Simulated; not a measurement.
# Si2DyAl2, r2SCAN: a self-consistent calculation at fixed positions

Program: an electronic-structure code (development build), plane waves with its own PAW datasets. The cell is a crystal's, with a point defect. It was generated, and needn't be a real material.

## Input

Lengths are in Å, energies in eV and positions fractional. Keys for the starting density, mixing and convergence are left out.

```yaml
crystal:
  lattice:
    - [4.193879, -7.1e-05, 0.002256]
    - [-2.097001, 3.62346, 0.001362]
    - [0.003541, 0.004513, 6.583873]
  atoms:
    - { symbol: Si, position: [0.523686, 0.739612, 0.264984] }
    - { symbol: Dy, position: [0.654476, 0.359984, 0.747605] }
    - { symbol: Si, position: [0.055713, 0.016744, 0.009152] }
    - { symbol: Al, position: [0.310476, 0.731359, 0.572252] }
    - { symbol: Al, position: [0.796011, 0.492873, 0.384386] }
kpoints:
  mp_grid: { grid: [5, 5, 3], shift: [0.0, 0.0, 0.0] }
magnetization:
  spin_polarized: false
scf:
  occupations: { method: gaussian, width: 0.1321 }
  lower_state_search: standard
hamiltonian:
  pseudopotentials: { kind: paw }
  xc: r2scan
basis:
  ecutwfc: 500
```

## Result

- Free energy: -12967.1072 eV per cell, -2593.4214 eV per atom (its zero depends on the PAW datasets)
- Energy extrapolated to zero smearing: -12967.0452 eV per cell
- Valence electrons: 34
- k-points at the start of the run: 38
- Spin: not polarised

Electrons near each atom are the smooth valence density's integral over a sphere (radii in Å: Si 1.40, Dy 1.40, Al 1.40). The spheres may overlap, only waves up to 11 Å⁻¹ are summed, and the values aren't ionic charges.

| Atom | Electrons |
|---|---|
| Si 1 | 3.57 |
| Dy 2 | 18.19 |
| Si 3 | 3.04 |
| Al 4 | 2.70 |
| Al 5 | 2.67 |

Long-wave Fourier components of the smooth valence density, as its integral over the cell times exp(-iG·r), in electrons:

| h k l | d, Å | Re | Im |
|---|---|---|---|
| 0 0 1 | 6.584 | -1.11 | 14.1 |
| 1 -1 0 | 3.630 | -3.15 | -12.9 |
| 1 0 0 | 3.630 | -8.23 | 11.4 |
| 0 1 0 | 3.623 | -8.64 | -8.46 |
| 0 0 2 | 3.292 | -12.7 | -0.14 |
| 1 0 1 | 3.181 | -8.58 | -7.00 |
| 1 -1 1 | 3.179 | 15.2 | -4.19 |
| 1 -1 -1 | 3.179 | -11.4 | 4.14 |
| 1 0 -1 | 3.176 | 11.4 | 5.82 |
| 0 1 1 | 3.176 | 13.0 | -8.64 |
| 0 1 -1 | 3.173 | -9.05 | 7.24 |
| 1 0 2 | 2.440 | 7.09 | -9.00 |
| 1 -1 2 | 2.439 | 2.63 | 9.92 |
| 1 -1 -2 | 2.438 | 3.41 | 9.50 |

This state isn't known to be the ground state.
